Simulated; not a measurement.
# NaF6P, Hartree-Fock: a self-consistent calculation at fixed positions

Program: an electronic-structure code (development build), plane waves with its own PAW datasets. The cell is strained, with displaced atoms. It was generated, and needn't be a real material.

## Input

Lengths are in Å, energies in eV and positions fractional. Keys for the starting density, mixing and convergence are left out.

```yaml
crystal:
  lattice:
    - [-0.065233, 3.853607, 3.950741]
    - [3.822756, 0.009652, 3.875856]
    - [3.889854, 3.845819, -0.057446]
  atoms:
    - { symbol: Na, position: [0.50554, 0.492746, 0.497365] }
    - { symbol: F, position: [0.778129, 0.209859, 0.209431] }
    - { symbol: F, position: [0.218692, 0.774203, 0.211494] }
    - { symbol: F, position: [0.200294, 0.789309, 0.810762] }
    - { symbol: F, position: [0.805354, 0.192075, 0.80668] }
    - { symbol: F, position: [0.203302, 0.196426, 0.80075] }
    - { symbol: F, position: [0.806806, 0.781017, 0.214494] }
    - { symbol: P, position: [0.976581, 0.020491, 0.004556] }
kpoints:
  mp_grid: { grid: [2, 2, 2], shift: [0, 0, 0] }
magnetization:
  spin_polarized: false
scf:
  occupations: { method: fermi_dirac }
hamiltonian:
  pseudopotentials: { kind: paw }
  xc: hf
basis:
  ecutwfc: 420
```

## Result

The hybrid ran on the mesh above. Its free energy and density were then corrected to a 4×4×4 mesh, by adding the change that a PBE run showed between the two meshes.

- Free energy: -7023.1543 eV per cell, -877.8943 eV per atom (its zero depends on the PAW datasets)
- Valence electrons: 56
- k-points at the start of the run: 8
- Spin: not polarised

Electrons near each atom are the smooth valence density's integral over a sphere (radii in Å: Na 1.40, F 0.96, P 1.39). The spheres may overlap, only waves up to 11 Å⁻¹ are summed, and the values aren't ionic charges.

| Atom | Electrons |
|---|---|
| Na 1 | 8.29 |
| F 2 | 6.99 |
| F 3 | 6.89 |
| F 4 | 6.94 |
| F 5 | 7.09 |
| F 6 | 6.95 |
| F 7 | 6.94 |
| P 8 | 11.93 |

Long-wave Fourier components of the smooth valence density, as its integral over the cell times exp(-iG·r), in electrons:

| h k l | d, Å | Re | Im |
|---|---|---|---|
| 1 0 0 | 4.549 | 5.57 | 0.26 |
| 0 0 1 | 4.537 | 6.15 | -0.87 |
| 1 1 1 | 4.450 | 6.92 | -0.35 |
| 0 1 0 | 4.436 | 4.63 | 0.15 |
| 1 1 0 | 3.940 | 23.7 | 0.96 |
| 0 1 1 | 3.887 | 23.4 | 1.66 |
| 1 0 1 | 3.845 | 23.4 | 0.56 |
| 1 0 -1 | 2.815 | 0.42 | -1.68 |
| 2 1 1 | 2.758 | 0.77 | 2.15 |
| 0 1 -1 | 2.746 | 0.10 | -1.79 |
| 1 1 2 | 2.734 | 0.92 | 0.89 |
| 1 -1 0 | 2.733 | -0.37 | -0.24 |
| 1 2 1 | 2.722 | 0.30 | 0.53 |
| 2 1 0 | 2.393 | -8.01 | 0.42 |

This state isn't known to be the ground state.
